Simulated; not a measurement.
# Tl4Co2Cl8, PBE with on-site exact exchange: a self-consistent calculation at fixed positions

Program: an electronic-structure code (development build), plane waves with its own PAW datasets. The cell is a known structure type with other elements put in, at an estimated volume. It was generated, and needn't be a real material.

## Input

Lengths are in Å, energies in eV and positions fractional. Keys for the starting density, mixing and convergence are left out.

```yaml
crystal:
  lattice:
    - [7.04330941, 7.04330941, 0.0]
    - [7.04330941, -7.04330941, 0.0]
    - [0.0, 0.0, 4.44416679]
  symmetry: { detect: false, time_reversal: true }
  atoms:
    - { symbol: Tl, position: [0.25, 0.75, 0.5] }
    - { symbol: Tl, position: [0.75, 0.25, 0.5] }
    - { symbol: Tl, position: [0.25, 0.25, 0.5] }
    - { symbol: Tl, position: [0.75, 0.75, 0.5] }
    - { symbol: Co, position: [0.0, 0.0, 0.0], spin: 3.0 }
    - { symbol: Co, position: [0.5, 0.5, 0.0], spin: 3.0 }
    - { symbol: Cl, position: [0.221, 0.0, 0.0] }
    - { symbol: Cl, position: [0.721, 0.5, 0.0] }
    - { symbol: Cl, position: [0.0, 0.779, 0.0] }
    - { symbol: Cl, position: [0.5, 0.279, 0.0] }
    - { symbol: Cl, position: [0.279, 0.5, 0.0] }
    - { symbol: Cl, position: [0.779, 0.0, 0.0] }
    - { symbol: Cl, position: [0.0, 0.221, 0.0] }
    - { symbol: Cl, position: [0.5, 0.721, 0.0] }
kpoints:
  mp_grid: { grid: [2, 2, 4], shift: [0.0, 0.0, 0.5] }
magnetization:
  spin_polarized: true
scf:
  occupations: { method: fermi_dirac }
  lower_state_search: standard
hamiltonian:
  pseudopotentials: { kind: paw }
  xc: pbe
  hubbard:
    projectors: all-electron-ortho-atomic
    sites: [{ species: Co, l: d, exx: { coeff: 0.12 } }]
basis:
  ecutwfc: 420
```

## Result

- Free energy: -64666.7947 eV per cell, -4619.0568 eV per atom (its zero depends on the PAW datasets)
- Energy extrapolated to zero smearing: -64666.7924 eV per cell
- Valence electrons: 142
- k-points at the start of the run: 8
- Spin: collinear
- Total spin moment of the cell: about 0.0 μB

Electrons near each atom are the smooth valence density's integral over a sphere (radii in Å: Tl 1.40, Co 1.39, Cl 1.28). The spheres may overlap, only waves up to 11 Å⁻¹ are summed, and the values aren't ionic charges. The spin moments are the program's own, from other spheres that don't overlap.

| Atom | Electrons | Spin moment, μB |
|---|---|---|
| Tl 1 | 11.09 | 0.00 |
| Tl 2 | 11.09 | 0.00 |
| Tl 3 | 11.09 | 0.00 |
| Tl 4 | 11.09 | 0.00 |
| Co 5 | 16.65 | 2.47 |
| Co 6 | 16.65 | -2.47 |
| Cl 7 | 6.26 | 0.06 |
| Cl 8 | 6.26 | -0.06 |
| Cl 9 | 6.26 | 0.06 |
| Cl 10 | 6.26 | -0.06 |
| Cl 11 | 6.26 | -0.06 |
| Cl 12 | 6.26 | 0.06 |
| Cl 13 | 6.26 | 0.06 |
| Cl 14 | 6.26 | -0.06 |

Long-wave Fourier components of the smooth valence density, as the integral over the cell of the density times exp(-iG·r), in electrons:

| h k l | d, Å | Re | Im |
|---|---|---|---|
| 1 1 0 | 7.043 | 40.5 | 0.00 |
| 1 -1 0 | 7.043 | 40.5 | 0.00 |
| 0 2 0 | 4.980 | -8.84 | 0.00 |
| 2 0 0 | 4.980 | -8.84 | 0.00 |
| 0 0 1 | 4.444 | 33.1 | 0.00 |
| 1 1 1 | 3.759 | 33.9 | 0.00 |
| 1 1 -1 | 3.759 | 33.9 | 0.00 |
| 1 -1 1 | 3.759 | 33.9 | 0.00 |
| 1 -1 -1 | 3.759 | 33.9 | 0.00 |
| 2 2 0 | 3.522 | 26.6 | 0.00 |
| 2 -2 0 | 3.522 | 26.6 | 0.00 |
| 0 2 1 | 3.316 | 57.6 | 0.00 |
| 0 2 -1 | 3.316 | 57.6 | 0.00 |
| 2 0 1 | 3.316 | 57.6 | 0.00 |

This state isn't known to be the ground state.
